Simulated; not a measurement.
# Cu4NiSi2Se7, r2SCAN: a self-consistent calculation at fixed positions

Program: an electronic-structure code (development build), plane waves with its own PAW datasets. The cell is a known structure type with other elements put in, at an estimated volume. It was generated, and needn't be a real material.

## Input

Lengths are in Å, energies in eV and positions fractional. Keys for the starting density, mixing and convergence are left out.

```yaml
crystal:
  lattice:
    - [0.0, 5.487146, 0.0]
    - [5.964806, -2.743573, 0.0]
    - [1.278434, 0.0, -8.335154]
  atoms:
    - { symbol: Cu, position: [0.716, 0.42, 0.8605] }
    - { symbol: Cu, position: [0.296, 0.58, 0.1395] }
    - { symbol: Ni, position: [0.0, 0.0, 0.0] }
    - { symbol: Cu, position: [0.1599, 0.2818, 0.564] }
    - { symbol: Cu, position: [0.8781, 0.7182, 0.436] }
    - { symbol: Si, position: [0.4205, 0.851, 0.7157] }
    - { symbol: Si, position: [0.5695, 0.149, 0.2843] }
    - { symbol: Se, position: [0.0621, 0.5722, 0.6503] }
    - { symbol: Se, position: [0.4899, 0.4278, 0.3497] }
    - { symbol: Se, position: [0.3257, 0.1254, 0.7826] }
    - { symbol: Se, position: [0.2003, 0.8746, 0.2174] }
    - { symbol: Se, position: [0.605, 0.724, 0.9107] }
    - { symbol: Se, position: [0.881, 0.276, 0.0893] }
    - { symbol: Se, position: [0.721, 0.0, 0.5] }
kpoints:
  mp_grid: { grid: [4, 3, 2], shift: [0.0, 0.0, 0.5] }
magnetization:
  spin_polarized: false
scf:
  occupations: { method: fermi_dirac, width: 0.0128 }
  lower_state_search: "off"
hamiltonian:
  pseudopotentials: { kind: paw }
  xc: r2scan
basis:
  ecutwfc: 500
```

## Result

- Free energy: -71999.3098 eV per cell, -5142.8078 eV per atom (its zero depends on the PAW datasets)
- Energy extrapolated to zero smearing: -71999.3073 eV per cell
- Valence electrons: 214
- k-points at the start of the run: 12
- Spin: not polarised

Electrons near each atom are the smooth valence density's integral over a sphere (radii in Å: Cu 1.40, Ni 1.38, Si 1.40, Se 1.40). The spheres may overlap, only waves up to 11 Å⁻¹ are summed, and the values aren't ionic charges.

| Atom | Electrons |
|---|---|
| Cu 1 | 18.72 |
| Cu 2 | 18.72 |
| Ni 3 | 17.69 |
| Cu 4 | 18.73 |
| Cu 5 | 18.73 |
| Si 6 | 4.03 |
| Si 7 | 4.03 |
| Se 8 | 15.38 |
| Se 9 | 15.38 |
| Se 10 | 15.35 |
| Se 11 | 15.35 |
| Se 12 | 15.36 |
| Se 13 | 15.36 |
| Se 14 | 15.38 |

Long-wave Fourier components of the smooth valence density, as its integral over the cell times exp(-iG·r), in electrons:

| h k l | d, Å | Re | Im |
|---|---|---|---|
| 0 0 1 | 8.335 | 4.55 | 0.00 |
| 0 1 0 | 5.896 | -13.8 | 0.00 |
| 0 1 1 | 5.199 | 20.4 | 0.00 |
| 1 0 0 | 4.975 | 18.5 | -2.58 |
| 1 -1 0 | 4.975 | 18.5 | -2.57 |
| 0 1 -1 | 4.502 | -13.3 | 0.00 |
| 1 0 1 | 4.397 | -16.0 | 2.33 |
| 1 -1 -1 | 4.397 | -16.0 | 2.33 |
| 0 0 2 | 4.168 | 21.0 | 0.00 |
| 1 0 -1 | 4.156 | 3.64 | 2.73 |
| 1 -1 1 | 4.156 | 3.64 | 2.73 |
| 0 1 2 | 3.676 | 4.37 | 0.00 |
| 1 0 2 | 3.300 | -19.0 | -0.03 |
| 1 -1 -2 | 3.300 | -19.0 | -0.03 |

This state isn't known to be the ground state.
